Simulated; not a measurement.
# H8Ru2Mg4, r2SCAN: a self-consistent calculation at fixed positions

Program: an electronic-structure code (development build), plane waves with its own PAW datasets. The cell matches entry 1539834 of the Crystallography Open Database, at 1.043 times its volume per atom.

## Input

Lengths are in Å, energies in eV and positions fractional. Keys for the starting density, mixing and convergence are left out.

```yaml
crystal:
  lattice:
    - [3.53459899, 4.2439526, 0.0]
    - [3.53459899, -4.2439526, 0.0]
    - [0.0, 0.0, -4.86761588]
  atoms:
    - { symbol: H, position: [0.277, 0.723, 0.515] }
    - { symbol: H, position: [0.723, 0.277, 0.015] }
    - { symbol: H, position: [0.723, 0.277, 0.485] }
    - { symbol: H, position: [0.277, 0.723, 0.985] }
    - { symbol: Ru, position: [0.135, 0.865, 0.75] }
    - { symbol: Ru, position: [0.865, 0.135, 0.25] }
    - { symbol: H, position: [0.8779, 0.6541, 0.75] }
    - { symbol: H, position: [0.1221, 0.3459, 0.25] }
    - { symbol: H, position: [0.6541, 0.8779, 0.25] }
    - { symbol: H, position: [0.3459, 0.1221, 0.75] }
    - { symbol: Mg, position: [0.649, 0.931, 0.75] }
    - { symbol: Mg, position: [0.351, 0.069, 0.25] }
    - { symbol: Mg, position: [0.931, 0.649, 0.25] }
    - { symbol: Mg, position: [0.069, 0.351, 0.75] }
kpoints:
  mp_grid: { grid: [4, 4, 4], shift: [0.5, 0.5, 0.0] }
magnetization:
  spin_polarized: false
scf:
  occupations: { method: cold, width: 0.0138 }
  lower_state_search: "off"
hamiltonian:
  pseudopotentials: { kind: paw }
  xc: r2scan
basis:
  ecutwfc: 500
```

## Result

- Free energy: -19620.0647 eV per cell, -1401.4332 eV per atom (its zero depends on the PAW datasets)
- Energy extrapolated to zero smearing: -19620.0647 eV per cell
- Valence electrons: 80
- k-points at the start of the run: 18
- Spin: not polarised

Electrons near each atom are the smooth valence density's integral over a sphere (radii in Å: H 0.66, Ru 1.40, Mg 1.40). The spheres may overlap, only waves up to 11 Å⁻¹ are summed, and the values aren't ionic charges.

| Atom | Electrons |
|---|---|
| H 1 | 0.70 |
| H 2 | 0.70 |
| H 3 | 0.70 |
| H 4 | 0.70 |
| Ru 5 | 15.65 |
| Ru 6 | 15.65 |
| H 7 | 0.72 |
| H 8 | 0.72 |
| H 9 | 0.72 |
| H 10 | 0.72 |
| Mg 11 | 9.00 |
| Mg 12 | 9.00 |
| Mg 13 | 9.00 |
| Mg 14 | 9.00 |

Long-wave Fourier components of the smooth valence density, as the integral over the cell of the density times exp(-iG·r), in electrons:

| h k l | d, Å | Re | Im |
|---|---|---|---|
| 0 1 0 | 5.432 | 23.4 | 0.00 |
| 1 0 0 | 5.432 | 23.4 | 0.00 |
| 1 -1 0 | 4.244 | -12.3 | 0.00 |
| 0 1 1 | 3.625 | -11.5 | 0.00 |
| 0 1 -1 | 3.625 | 11.5 | 0.00 |
| 1 0 1 | 3.625 | 11.5 | 0.00 |
| 1 0 -1 | 3.625 | -11.5 | 0.00 |
| 1 1 0 | 3.535 | -4.28 | 0.00 |
| 1 -1 1 | 3.199 | -5.46 | 0.00 |
| 1 -1 -1 | 3.199 | 5.46 | 0.00 |
| 0 2 0 | 2.716 | -0.29 | 0.00 |
| 2 0 0 | 2.716 | -0.29 | 0.00 |
| 1 -2 0 | 2.627 | -18.7 | 0.00 |
| 2 -1 0 | 2.627 | -18.7 | 0.00 |

This state isn't known to be the ground state.
